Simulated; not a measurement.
# Sc2Cd5Mg, RPBE: a self-consistent calculation at fixed positions

Program: an electronic-structure code (development build), plane waves with its own PAW datasets. The cell is a crystal's, with a point defect. It was generated, and needn't be a real material.

## Input

Lengths are in Å, energies in eV and positions fractional. Keys for the starting density, mixing and convergence are left out.

```yaml
crystal:
  lattice:
    - [2.939658, 5.046047, 0.030569]
    - [-3.089093, 5.132323, 0.027108]
    - [0.002653, 0.02553, 4.752216]
  atoms:
    - { symbol: Sc, position: [0.332614, 0.339394, 0.248455] }
    - { symbol: Sc, position: [0.673839, 0.663337, 0.753547] }
    - { symbol: Cd, position: [0.828555, 0.840779, 0.257911] }
    - { symbol: Mg, position: [0.157747, 0.689502, 0.777719] }
    - { symbol: Cd, position: [0.329646, 0.841319, 0.259638] }
    - { symbol: Cd, position: [0.180624, 0.150616, 0.755627] }
    - { symbol: Cd, position: [0.821832, 0.341409, 0.240471] }
    - { symbol: Cd, position: [0.649609, 0.185281, 0.772338] }
kpoints:
  mp_grid: { grid: [4, 4, 4], shift: [0.0, 0.0, 0.5] }
magnetization:
  spin_polarized: false
scf:
  occupations: { method: gaussian, width: 0.0457 }
  lower_state_search: "off"
hamiltonian:
  pseudopotentials: { kind: paw }
  xc: rpbe
basis:
  ecutwfc: 420
```

## Result

- Free energy: -47519.9935 eV per cell, -5939.9992 eV per atom (its zero depends on the PAW datasets)
- Energy extrapolated to zero smearing: -47519.9907 eV per cell
- Valence electrons: 132
- k-points at the start of the run: 32
- Spin: not polarised

Electrons near each atom are the smooth valence density's integral over a sphere (radii in Å: Sc 1.40, Cd 1.40, Mg 1.40). The spheres may overlap, only waves up to 11 Å⁻¹ are summed, and the values aren't ionic charges.

| Atom | Electrons |
|---|---|
| Sc 1 | 9.66 |
| Sc 2 | 9.65 |
| Cd 3 | 18.99 |
| Mg 4 | 9.18 |
| Cd 5 | 19.00 |
| Cd 6 | 18.99 |
| Cd 7 | 18.98 |
| Cd 8 | 19.01 |

Long-wave Fourier components of the smooth valence density, as its integral over the cell times exp(-iG·r), in electrons:

| h k l | d, Å | Re | Im |
|---|---|---|---|
| 0 1 0 | 5.253 | 13.7 | -7.21 |
| 1 0 0 | 5.121 | 0.76 | 6.78 |
| 1 1 0 | 5.087 | 5.28 | -7.65 |
| 0 0 1 | 4.752 | 3.84 | -8.59 |
| 0 1 1 | 3.532 | 18.0 | 0.66 |
| 0 1 -1 | 3.516 | -19.7 | -6.95 |
| 1 0 1 | 3.495 | 8.69 | -3.30 |
| 1 1 1 | 3.492 | -4.29 | -1.63 |
| 1 0 -1 | 3.472 | -8.54 | 5.48 |
| 1 1 -1 | 3.454 | 7.92 | 5.05 |
| 1 -1 0 | 3.013 | -7.73 | -8.72 |
| 1 2 0 | 2.993 | -7.89 | -1.85 |
| 2 1 0 | 2.920 | -20.5 | -0.02 |
| 0 2 0 | 2.626 | -37.1 | 8.43 |

This state isn't known to be the ground state.
